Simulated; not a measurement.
# O2CoLi, PBE with spin-orbit coupling: a self-consistent calculation at fixed positions

Program: an electronic-structure code (development build), plane waves with its own PAW datasets. The cell is strained, with displaced atoms. It was generated, and needn't be a real material.

## Input

Lengths are in Å, energies in eV and positions fractional. Keys for the starting density, mixing and convergence are left out.

```yaml
crystal:
  lattice:
    - [1.388494, 2.484854, -0.049947]
    - [-1.364922, 2.471245, -0.054731]
    - [0.000105, -1.752603, 4.717442]
  atoms:
    - { symbol: O, position: [0.163413, 0.267093, 0.675177] }
    - { symbol: O, position: [0.770446, 0.697413, 0.328168] }
    - { symbol: Co, position: [0.042648, 0.964361, 0.001357], spin: 3, spin_axis: [2.0e-05, -0.34826, 0.9374] }
    - { symbol: Li, position: [0.50829, 0.475683, 0.4901] }
kpoints:
  mp_grid: { grid: [7, 8, 4], shift: [0.5, 0.5, 0.0] }
magnetization:
  noncollinear: true
  spin_orbit: true
scf:
  occupations: { method: methfessel_paxton, width: 0.1085 }
hamiltonian:
  pseudopotentials: { kind: paw_fr }
  xc: pbe
basis:
  ecutwfc: 420
```

## Result

- Free energy: -6463.3159 eV per cell, -1615.8290 eV per atom (its zero depends on the PAW datasets)
- Energy extrapolated to zero smearing: -6463.3157 eV per cell
- Valence electrons: 32
- k-points at the start of the run: 224
- Spin: spinor wavefunctions
- Total spin moment of the cell: about (-0.9, 0.7, 2.3) μB

Electrons near each atom are the smooth valence density's integral over a sphere (radii in Å: O 0.95, Co 1.39, Li 1.40). The spheres may overlap, only waves up to 11 Å⁻¹ are summed, and the values aren't ionic charges. The spin moments are the program's own, under a smooth weight round each atom that overlaps its neighbours', so an atom can show some of a neighbour's spin and they needn't add up to the total.

| Atom | Electrons | Spin moment (x, y, z), μB |
|---|---|---|
| O 1 | 5.58 | -0.09, 0.08, 0.24 |
| O 2 | 5.61 | -0.09, 0.06, 0.23 |
| Co 3 | 16.34 | -0.76, 0.56, 1.94 |
| Li 4 | 6.25 | -0.04, 0.03, 0.09 |

Long-wave Fourier components of the smooth valence density, as its integral over the cell times exp(-iG·r), in electrons:

| h k l | d, Å | Re | Im |
|---|---|---|---|
| 0 0 1 | 4.679 | 7.31 | -0.22 |
| 1 1 -1 | 2.457 | 11.9 | 0.41 |
| 1 0 0 | 2.375 | 11.1 | -2.27 |
| 0 1 0 | 2.353 | 7.28 | 1.97 |
| 0 0 2 | 2.340 | 8.26 | 0.12 |
| 1 1 0 | 2.305 | 5.62 | -2.53 |
| 1 0 -1 | 2.297 | 5.10 | -4.45 |
| 0 1 -1 | 2.285 | 6.57 | 1.93 |
| 1 1 -2 | 2.065 | 15.2 | 1.08 |
| 1 0 1 | 1.974 | 14.5 | -1.80 |
| 0 1 1 | 1.957 | 16.2 | 2.89 |
| 1 0 -2 | 1.848 | 10.2 | -1.27 |
| 0 1 -2 | 1.845 | 12.2 | 2.75 |
| 1 1 1 | 1.819 | 10.2 | 0.20 |

This state isn't known to be the ground state.
